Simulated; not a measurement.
# K2N2Ni, a composed functional: a self-consistent calculation at fixed positions

Program: an electronic-structure code (development build), plane waves with its own PAW datasets. The cell is a known structure type with other elements put in, at an estimated volume. It was generated, and needn't be a real material.

## Input

Lengths are in Å, energies in eV and positions fractional. Keys for the starting density, mixing and convergence are left out.

```yaml
crystal:
  lattice:
    - [0.0, 4.03980152, 0.0]
    - [4.03980152, 0.0, 0.0]
    - [2.01990076, 2.01990076, -6.3738864]
  atoms:
    - { symbol: K, position: [0.3451, 0.3451, 0.3098] }
    - { symbol: K, position: [0.6549, 0.6549, 0.6902] }
    - { symbol: "N", position: [0.1273, 0.1273, 0.7454] }
    - { symbol: "N", position: [0.8727, 0.8727, 0.2546] }
    - { symbol: Ni, position: [0.0, 0.0, 0.0], spin: 2.0 }
kpoints:
  mp_grid: { grid: [5, 5, 3], shift: [0, 0, 0] }
magnetization:
  spin_polarized: true
scf:
  occupations: { method: fermi_dirac }
hamiltonian:
  pseudopotentials: { kind: paw }
  xc: { exchange: pbe, correlation: pbe, exx: { coeff: 0.326 } }
basis:
  ecutwfc: 420
```

## Result

- Free energy: -9680.9502 eV per cell, -1936.1900 eV per atom (its zero depends on the PAW datasets)
- Energy extrapolated to zero smearing: -9680.9502 eV per cell
- Valence electrons: 46
- k-points at the start of the run: 24
- Spin: collinear
- Total spin moment of the cell: about 0.0 μB

Electrons near each atom are the smooth valence density's integral over a sphere (radii in Å: K 1.40, N 1.02, Ni 1.38). The spheres may overlap, only waves up to 11 Å⁻¹ are summed, and the values aren't ionic charges. The spin moments are the program's own, from other spheres that don't overlap.

| Atom | Electrons | Spin moment, μB |
|---|---|---|
| K 1 | 7.87 | -0.02 |
| K 2 | 7.87 | 0.02 |
| N 3 | 4.83 | 0.54 |
| N 4 | 4.83 | -0.54 |
| Ni 5 | 19.17 | 0.00 |

Long-wave Fourier components of the smooth valence density, as its integral over the cell times exp(-iG·r), in electrons:

| h k l | d, Å | Re | Im |
|---|---|---|---|
| 0 0 1 | 6.374 | 10.9 | 0.00 |
| 0 1 0 | 3.851 | 13.8 | 0.00 |
| 0 1 1 | 3.851 | 13.8 | 0.00 |
| 1 0 0 | 3.851 | 13.8 | 0.00 |
| 1 0 1 | 3.851 | 13.8 | 0.00 |
| 0 0 2 | 3.187 | -0.94 | 0.00 |
| 0 1 2 | 2.928 | 18.1 | 0.00 |
| 0 1 -1 | 2.928 | 18.1 | 0.00 |
| 1 0 2 | 2.928 | 18.1 | 0.00 |
| 1 0 -1 | 2.928 | 18.1 | 0.00 |
| 1 1 1 | 2.857 | 29.5 | 0.00 |
| 1 -1 0 | 2.857 | 29.5 | 0.00 |
| 1 1 0 | 2.607 | 8.97 | 0.00 |
| 1 1 2 | 2.607 | 8.97 | 0.00 |

This state isn't known to be the ground state.
